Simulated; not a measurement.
# NaV, a composed functional: a self-consistent calculation at fixed positions

Program: an electronic-structure code (development build), plane waves with its own PAW datasets. The cell is a known structure type with other elements put in, at an estimated volume. It was generated, and needn't be a real material.

## Input

Lengths are in Å, energies in eV and positions fractional. Keys for the starting density, mixing and convergence are left out.

```yaml
crystal:
  lattice:
    - [0.0, 2.38394393, 2.38394393]
    - [2.38394393, 0.0, 2.38394393]
    - [2.38394393, 2.38394393, 0.0]
  atoms:
    - { symbol: Na, position: [0.0, 0.0, 0.0] }
    - { symbol: V, position: [0.5, 0.5, 0.5] }
kpoints:
  mp_grid: { grid: [6, 6, 6], shift: [0.0, 0.0, 0.0] }
magnetization:
  spin_polarized: false
scf:
  occupations: { method: fermi_dirac }
  lower_state_search: "off"
hamiltonian:
  pseudopotentials: { kind: paw }
  xc: { exchange: rpbe, correlation: lyp }
basis:
  ecutwfc: 420
```

## Result

- Free energy: -4401.9927 eV per cell, -2200.9963 eV per atom (its zero depends on the PAW datasets)
- Energy extrapolated to zero smearing: -4401.9348 eV per cell
- Valence electrons: 22
- k-points at the start of the run: 16
- Spin: not polarised

Electrons near each atom are the smooth valence density's integral over a sphere (radii in Å: Na 1.40, V 1.40). The spheres may overlap, only waves up to 11 Å⁻¹ are summed, and the values aren't ionic charges.

| Atom | Electrons |
|---|---|
| Na 1 | 9.25 |
| V 2 | 12.11 |

Long-wave Fourier components of the smooth valence density, as its integral over the cell times exp(-iG·r), in electrons:

| h k l | d, Å | Re | Im |
|---|---|---|---|
| 0 0 1 | 2.753 | -1.47 | 0.00 |
| 0 1 0 | 2.753 | -1.47 | 0.00 |
| 1 0 0 | 2.753 | -1.47 | 0.00 |
| 1 1 1 | 2.753 | -1.47 | 0.00 |
| 0 1 1 | 2.384 | 12.7 | 0.00 |
| 1 0 1 | 2.384 | 12.7 | 0.00 |
| 1 1 0 | 2.384 | 12.7 | 0.00 |
| 0 1 -1 | 1.686 | 9.23 | 0.00 |
| 1 0 -1 | 1.686 | 9.23 | 0.00 |
| 1 1 2 | 1.686 | 9.23 | 0.00 |
| 1 2 1 | 1.686 | 9.23 | 0.00 |
| 1 -1 0 | 1.686 | 9.23 | 0.00 |
| 2 1 1 | 1.686 | 9.23 | 0.00 |
| 0 1 2 | 1.438 | 0.27 | 0.00 |

This state isn't known to be the ground state.
